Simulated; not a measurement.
# Mg4Ni4Ge4, PBE: a self-consistent calculation at fixed positions

Program: an electronic-structure code (development build), plane waves with its own PAW datasets. The cell is strained, with displaced atoms. It was generated, and needn't be a real material.

## Input

Lengths are in Å, energies in eV and positions fractional. Keys for the starting density, mixing and convergence are left out.

```yaml
crystal:
  lattice:
    - [6.405318, 0.00376, -0.002389]
    - [0.002365, 3.985795, -0.022448]
    - [-0.002562, -0.038276, 6.904874]
  atoms:
    - { symbol: Mg, position: [0.017949, 0.183883, 0.658699] }
    - { symbol: Mg, position: [0.490046, 0.755673, 0.193199] }
    - { symbol: Mg, position: [0.491338, 0.232198, 0.819761] }
    - { symbol: Mg, position: [0.957448, 0.753851, 0.286493] }
    - { symbol: Ni, position: [0.344913, 0.186522, 0.412175] }
    - { symbol: Ni, position: [0.136546, 0.685819, 0.951895] }
    - { symbol: Ni, position: [0.853962, 0.220304, 0.05171] }
    - { symbol: Ni, position: [0.623469, 0.76345, 0.58289] }
    - { symbol: Ge, position: [0.206069, 0.250975, 0.119351] }
    - { symbol: Ge, position: [0.25615, 0.701262, 0.626298] }
    - { symbol: Ge, position: [0.737938, 0.275927, 0.386284] }
    - { symbol: Ge, position: [0.790798, 0.717208, 0.89103] }
kpoints:
  mp_grid: { grid: [3, 5, 3], shift: [0.5, 0.0, 0.0] }
magnetization:
  spin_polarized: false
scf:
  occupations: { method: fermi_dirac }
  lower_state_search: "off"
hamiltonian:
  pseudopotentials: { kind: paw }
  xc: pbe
basis:
  ecutwfc: 420
```

## Result

- Free energy: -48236.6690 eV per cell, -4019.7224 eV per atom (its zero depends on the PAW datasets)
- Energy extrapolated to zero smearing: -48236.5732 eV per cell
- Valence electrons: 168
- k-points at the start of the run: 23
- Spin: not polarised

Electrons near each atom are the smooth valence density's integral over a sphere (radii in Å: Mg 1.40, Ni 1.38, Ge 1.40). The spheres may overlap, only waves up to 11 Å⁻¹ are summed, and the values aren't ionic charges.

| Atom | Electrons |
|---|---|
| Mg 1 | 9.20 |
| Mg 2 | 9.08 |
| Mg 3 | 9.05 |
| Mg 4 | 9.29 |
| Ni 5 | 17.85 |
| Ni 6 | 18.10 |
| Ni 7 | 18.01 |
| Ni 8 | 17.78 |
| Ge 9 | 13.52 |
| Ge 10 | 13.24 |
| Ge 11 | 13.23 |
| Ge 12 | 13.36 |

Long-wave Fourier components of the smooth valence density, as its integral over the cell times exp(-iG·r), in electrons:

| h k l | d, Å | Re | Im |
|---|---|---|---|
| 0 0 1 | 6.904 | 3.76 | -2.24 |
| 1 0 0 | 6.405 | 4.64 | -1.16 |
| 1 0 -1 | 4.697 | 30.2 | 3.21 |
| 1 0 1 | 4.694 | 28.6 | -0.04 |
| 0 1 0 | 3.986 | 1.15 | 0.29 |
| 0 1 -1 | 3.469 | 15.0 | 5.14 |
| 0 0 2 | 3.452 | 21.0 | -3.09 |
| 0 1 1 | 3.435 | -31.4 | -3.84 |
| 1 1 0 | 3.386 | -6.46 | -0.49 |
| 1 -1 0 | 3.382 | -2.16 | 3.96 |
| 2 0 0 | 3.203 | -20.1 | 1.38 |
| 1 1 -1 | 3.052 | 13.2 | 8.82 |
| 1 -1 1 | 3.048 | -15.6 | 1.64 |
| 1 0 -2 | 3.040 | 15.8 | 5.09 |

This state isn't known to be the ground state.
